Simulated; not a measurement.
# Mn2Sc3S8Na, BLYP: a self-consistent calculation at fixed positions

Program: an electronic-structure code (development build), plane waves with its own PAW datasets. The cell is a known structure type with other elements put in, at an estimated volume. It was generated, and needn't be a real material.

## Input

Lengths are in Å, energies in eV and positions fractional. Keys for the starting density, mixing and convergence are left out.

```yaml
crystal:
  lattice:
    - [3.78436532, 6.55471201, 0.0]
    - [-3.78436532, 6.55471201, 0.0]
    - [0.0, 0.0, 6.06216475]
  atoms:
    - { symbol: Mn, position: [0.66667, 0.66666, 0.39747] }
    - { symbol: Mn, position: [0.33333, 0.33334, 0.60253] }
    - { symbol: Sc, position: [0.5, 0.5, 0.0] }
    - { symbol: Sc, position: [0.0, 0.5, 0.0] }
    - { symbol: Sc, position: [0.5, 0.0, 0.0] }
    - { symbol: S, position: [0.66667, 0.66666, 0.76784] }
    - { symbol: S, position: [0.33333, 0.33334, 0.23216] }
    - { symbol: S, position: [0.3558, 0.8221, 0.23651] }
    - { symbol: S, position: [0.8221, 0.3558, 0.23651] }
    - { symbol: S, position: [0.8221, 0.8221, 0.23651] }
    - { symbol: S, position: [0.1779, 0.1779, 0.76349] }
    - { symbol: S, position: [0.1779, 0.6442, 0.76349] }
    - { symbol: S, position: [0.6442, 0.1779, 0.76349] }
    - { symbol: Na, position: [0.0, 0.0, 0.5] }
kpoints:
  mp_grid: { grid: [3, 3, 3], shift: [0.0, 0.0, 0.0] }
magnetization:
  spin_polarized: false
scf:
  occupations: { method: fermi_dirac }
  lower_state_search: "off"
hamiltonian:
  pseudopotentials: { kind: paw }
  xc: blyp
basis:
  ecutwfc: 420
```

## Result

- Free energy: -22998.0248 eV per cell, -1642.7161 eV per atom (its zero depends on the PAW datasets)
- Energy extrapolated to zero smearing: -22997.8294 eV per cell
- Valence electrons: 120
- k-points at the start of the run: 7
- Spin: not polarised

Electrons near each atom are the smooth valence density's integral over a sphere (radii in Å: Mn 1.40, Sc 1.40, S 1.32, Na 1.40). The spheres may overlap, only waves up to 11 Å⁻¹ are summed, and the values aren't ionic charges.

| Atom | Electrons |
|---|---|
| Mn 1 | 14.75 |
| Mn 2 | 14.75 |
| Sc 3 | 9.64 |
| Sc 4 | 9.64 |
| Sc 5 | 9.64 |
| S 6 | 5.49 |
| S 7 | 5.49 |
| S 8 | 5.41 |
| S 9 | 5.41 |
| S 10 | 5.41 |
| S 11 | 5.41 |
| S 12 | 5.41 |
| S 13 | 5.41 |
| Na 14 | 8.29 |

Long-wave Fourier components of the smooth valence density, as its integral over the cell times exp(-iG·r), in electrons:

| h k l | d, Å | Re | Im |
|---|---|---|---|
| 0 1 0 | 6.555 | -17.3 | 0.00 |
| 1 0 0 | 6.555 | -17.3 | 0.00 |
| 1 1 0 | 6.555 | -17.3 | 0.00 |
| 0 0 1 | 6.062 | 1.72 | 0.00 |
| 0 1 1 | 4.451 | 8.06 | 0.00 |
| 0 1 -1 | 4.451 | -20.3 | 0.00 |
| 1 0 1 | 4.451 | 8.06 | 0.00 |
| 1 0 -1 | 4.451 | -20.3 | 0.00 |
| 1 1 1 | 4.451 | -20.3 | 0.00 |
| 1 1 -1 | 4.451 | 8.06 | 0.00 |
| 1 2 0 | 3.784 | 23.4 | 0.00 |
| 1 -1 0 | 3.784 | 23.4 | 0.00 |
| 2 1 0 | 3.784 | 23.4 | 0.00 |
| 0 2 0 | 3.277 | 4.05 | 0.00 |

This state isn't known to be the ground state.
